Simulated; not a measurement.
# Mg2Cd6, PBE with spin-orbit coupling: a self-consistent calculation at fixed positions

Program: an electronic-structure code (development build), plane waves with its own PAW datasets. The cell matches entry 4123953 of the Crystallography Open Database, at 0.973 times its volume per atom.

## Input

Lengths are in Å, energies in eV and positions fractional. Keys for the starting density, mixing and convergence are left out.

```yaml
crystal:
  lattice:
    - [6.177549, 0.0, 0.0]
    - [-3.088775, 5.349915, 0.0]
    - [0.0, 0.0, 4.999618]
  atoms:
    - { symbol: Mg, position: [0.3333, 0.6667, 0.25] }
    - { symbol: Mg, position: [0.6666, 0.3333, 0.75] }
    - { symbol: Cd, position: [0.833, 0.666, 0.25] }
    - { symbol: Cd, position: [0.167, 0.833, 0.75] }
    - { symbol: Cd, position: [0.334, 0.167, 0.25] }
    - { symbol: Cd, position: [0.167, 0.334, 0.75] }
    - { symbol: Cd, position: [0.833, 0.167, 0.25] }
    - { symbol: Cd, position: [0.666, 0.833, 0.75] }
kpoints:
  mp_grid: { grid: [4, 4, 4], shift: [0.0, 0.0, 0.0] }
magnetization:
  noncollinear: true
  spin_orbit: true
scf:
  occupations: { method: fermi_dirac }
hamiltonian:
  pseudopotentials: { kind: paw_fr }
  xc: pbe
basis:
  ecutwfc: 420
```

## Result

- Free energy: -53391.1235 eV per cell, -6673.8904 eV per atom (its zero depends on the PAW datasets)
- Energy extrapolated to zero smearing: -53391.0876 eV per cell
- Valence electrons: 140
- k-points at the start of the run: 21
- Spin: spinor wavefunctions, with every site's spin moment under 0.01 μB

Electrons near each atom are the smooth valence density's integral over a sphere (radii in Å: Mg 1.40, Cd 1.40). The spheres may overlap, only waves up to 11 Å⁻¹ are summed, and the values aren't ionic charges.

| Atom | Electrons |
|---|---|
| Mg 1 | 8.89 |
| Mg 2 | 8.89 |
| Cd 3 | 18.78 |
| Cd 4 | 18.78 |
| Cd 5 | 18.78 |
| Cd 6 | 18.78 |
| Cd 7 | 18.78 |
| Cd 8 | 18.78 |

Long-wave Fourier components of the smooth valence density, as its integral over the cell times exp(-iG·r), in electrons:

| h k l | d, Å | Re | Im |
|---|---|---|---|
| 0 1 0 | 5.350 | 8.48 | 0.00 |
| 1 0 0 | 5.350 | 8.47 | 0.00 |
| 1 -1 0 | 5.350 | 8.47 | 0.00 |
| 0 1 1 | 3.653 | -13.0 | 0.00 |
| 0 1 -1 | 3.653 | 13.0 | 0.00 |
| 1 0 1 | 3.653 | 13.0 | 0.00 |
| 1 0 -1 | 3.653 | -13.0 | 0.00 |
| 1 -1 1 | 3.653 | -13.0 | 0.00 |
| 1 -1 -1 | 3.653 | 13.0 | 0.00 |
| 1 1 0 | 3.089 | -13.2 | 0.00 |
| 1 -2 0 | 3.089 | -13.2 | 0.00 |
| 2 -1 0 | 3.089 | -13.2 | 0.01 |
| 0 2 0 | 2.675 | -43.7 | 0.00 |
| 2 0 0 | 2.675 | -43.7 | 0.00 |

This state isn't known to be the ground state.
